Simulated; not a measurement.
# Fe4C4O12, PBE +U: a self-consistent calculation at fixed positions

Program: an electronic-structure code (development build), plane waves with its own PAW datasets. The cell matches entry 9015555 of the Crystallography Open Database, at 0.987 times its volume per atom.

## Input

Lengths are in Å, energies in eV and positions fractional. Keys for the starting density, mixing and convergence are left out.

```yaml
crystal:
  lattice:
    - [2.17409001, -1.25521711, 8.48328228]
    - [-2.17409001, 1.25520716, 4.24164114]
    - [2.17409001, 3.76563143, 0.0]
  atoms:
    - { symbol: Fe, position: [0.0, 0.0, 0.0], spin: 4.0 }
    - { symbol: Fe, position: [0.5, 0.0, 0.5], spin: 4.0 }
    - { symbol: Fe, position: [0.0, 0.5, 0.5], spin: 4.0 }
    - { symbol: Fe, position: [0.5, 0.5, 0.0], spin: 4.0 }
    - { symbol: C, position: [0.25, 0.25, 0.0] }
    - { symbol: C, position: [0.75, 0.25, 0.5] }
    - { symbol: C, position: [0.25, 0.75, 0.5] }
    - { symbol: C, position: [0.75, 0.75, 0.0] }
    - { symbol: O, position: [0.3942, 0.9616, 0.1442] }
    - { symbol: O, position: [0.8942, 0.9616, 0.6442] }
    - { symbol: O, position: [0.1058, 0.5384, 0.1442] }
    - { symbol: O, position: [0.6058, 0.5384, 0.6442] }
    - { symbol: O, position: [0.25, 0.25, 0.7116] }
    - { symbol: O, position: [0.75, 0.25, 0.2116] }
    - { symbol: O, position: [0.1058, 0.0384, 0.3558] }
    - { symbol: O, position: [0.6058, 0.0384, 0.8558] }
    - { symbol: O, position: [0.3942, 0.4616, 0.3558] }
    - { symbol: O, position: [0.8942, 0.4616, 0.8558] }
    - { symbol: O, position: [0.25, 0.75, 0.7884] }
    - { symbol: O, position: [0.75, 0.75, 0.2884] }
kpoints:
  mp_grid: { grid: [3, 5, 4], shift: [0.0, 0.0, 0.0] }
magnetization:
  spin_polarized: true
scf:
  occupations: { method: fermi_dirac, width: 0.0643 }
  lower_state_search: full
hamiltonian:
  pseudopotentials: { kind: paw }
  xc: pbe
  hubbard:
    projectors: all-electron-ortho-atomic
    sites:
      - { species: Fe, l: d, u_eff: 6.72 }
      - { species: O, l: p, u_eff: 3.69 }
basis:
  ecutwfc: 420
```

## Result

- Free energy: -25692.1854 eV per cell, -1284.6093 eV per atom (its zero depends on the PAW datasets)
- Energy extrapolated to zero smearing: -25692.1854 eV per cell
- Valence electrons: 152
- k-points at the start of the run: 31 (the crystal's symmetry wasn't imposed)
- Spin: collinear
- Total spin moment of the cell: about 0.0 μB

Electrons near each atom are the smooth valence density's integral over a sphere (radii in Å: Fe 1.40, C 1.06, O 0.95). The spheres may overlap, only waves up to 11 Å⁻¹ are summed, and the values aren't ionic charges. The spin moments are the program's own, from other spheres that don't overlap.

| Atom | Electrons | Spin moment, μB |
|---|---|---|
| Fe 1 | 17.21 | -3.26 |
| Fe 2 | 17.21 | -3.26 |
| Fe 3 | 17.21 | 3.26 |
| Fe 4 | 17.21 | 3.26 |
| C 5 | 6.38 | 0.00 |
| C 6 | 6.38 | 0.00 |
| C 7 | 6.38 | 0.00 |
| C 8 | 6.38 | 0.00 |
| O 9 | 6.24 | 0.00 |
| O 10 | 6.24 | 0.00 |
| O 11 | 6.24 | 0.00 |
| O 12 | 6.24 | 0.00 |
| O 13 | 6.24 | 0.00 |
| O 14 | 6.24 | 0.00 |
| O 15 | 6.24 | 0.00 |
| O 16 | 6.24 | 0.00 |
| O 17 | 6.24 | 0.00 |
| O 18 | 6.24 | 0.00 |
| O 19 | 6.24 | 0.00 |
| O 20 | 6.24 | 0.00 |

Long-wave Fourier components of the smooth valence density, as its integral over the cell times exp(-iG·r), in electrons:

| h k l | d, Å | Re | Im |
|---|---|---|---|
| 1 0 1 | 3.611 | -0.07 | 0.00 |
| 1 0 -1 | 3.611 | 0.07 | 0.00 |
| 1 1 -1 | 3.241 | 28.9 | 0.00 |
| 2 0 0 | 3.241 | 28.8 | 0.00 |
| 1 1 1 | 3.241 | 28.9 | 0.00 |
| 3 1 -1 | 2.430 | 54.1 | 0.00 |
| 2 2 0 | 2.430 | 54.1 | 0.00 |
| 3 1 1 | 2.430 | 54.1 | 0.00 |
| 1 -1 1 | 2.174 | 22.5 | 0.00 |
| 0 0 2 | 2.174 | 22.7 | 0.00 |
| 1 -1 -1 | 2.174 | 22.5 | 0.00 |
| 4 2 0 | 2.121 | -9.16 | 0.00 |
| 3 2 -1 | 2.109 | 0.41 | 0.00 |
| 3 2 1 | 2.109 | -0.41 | 0.00 |

This state isn't known to be the ground state.
